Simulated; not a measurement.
# Ru2PrGe2, PBE: a self-consistent calculation at fixed positions

Program: an electronic-structure code (development build), plane waves with its own PAW datasets. The cell is strained, with displaced atoms. It was generated, and needn't be a real material.

## Input

Lengths are in Å, energies in eV and positions fractional. Keys for the starting density, mixing and convergence are left out.

```yaml
crystal:
  lattice:
    - [0.04709, 4.183582, 0.133421]
    - [4.214216, 0.04709, 0.056387]
    - [2.064372, 1.958505, -4.79035]
  atoms:
    - { symbol: Ru, position: [0.750914, 0.254694, 0.487018] }
    - { symbol: Ru, position: [0.296217, 0.813359, 0.463747] }
    - { symbol: Pr, position: [0.025504, 0.959765, 0.01053] }
    - { symbol: Ge, position: [0.352931, 0.374361, 0.282453] }
    - { symbol: Ge, position: [0.591355, 0.591624, 0.757917] }
kpoints:
  mp_grid: { grid: [5, 5, 4], shift: [0.0, 0.5, 0.5] }
magnetization:
  spin_polarized: false
scf:
  occupations: { method: fermi_dirac }
  lower_state_search: "off"
hamiltonian:
  pseudopotentials: { kind: paw }
  xc: pbe
basis:
  ecutwfc: 420
```

## Result

- Free energy: -27283.0482 eV per cell, -5456.6096 eV per atom (its zero depends on the PAW datasets)
- Energy extrapolated to zero smearing: -27282.8449 eV per cell
- Valence electrons: 73
- k-points at the start of the run: 50
- Spin: not polarised

Electrons near each atom are the smooth valence density's integral over a sphere (radii in Å: Ru 1.40, Pr 1.40, Ge 1.40). The spheres may overlap, only waves up to 11 Å⁻¹ are summed, and the values aren't ionic charges.

| Atom | Electrons |
|---|---|
| Ru 1 | 15.51 |
| Ru 2 | 15.57 |
| Pr 3 | 10.47 |
| Ge 4 | 14.02 |
| Ge 5 | 13.47 |

Long-wave Fourier components of the smooth valence density, as its integral over the cell times exp(-iG·r), in electrons:

| h k l | d, Å | Re | Im |
|---|---|---|---|
| 0 0 1 | 4.877 | -18.6 | -4.43 |
| 1 0 0 | 3.931 | -11.7 | -3.56 |
| 0 1 0 | 3.904 | -5.37 | -0.80 |
| 0 1 1 | 3.831 | -7.65 | 1.82 |
| 1 0 1 | 3.754 | -4.72 | -2.31 |
| 1 1 1 | 2.998 | 5.88 | 6.99 |
| 1 -1 0 | 2.935 | 4.98 | -2.15 |
| 1 0 -1 | 2.648 | 20.6 | 2.38 |
| 1 1 0 | 2.630 | 21.8 | -4.60 |
| 0 1 -1 | 2.607 | 12.1 | 5.76 |
| 1 -1 -1 | 2.545 | 17.7 | -3.34 |
| 0 1 2 | 2.542 | 19.7 | -1.61 |
| 1 0 2 | 2.490 | 18.1 | -2.29 |
| 1 -1 1 | 2.486 | 18.7 | 1.61 |

This state isn't known to be the ground state.
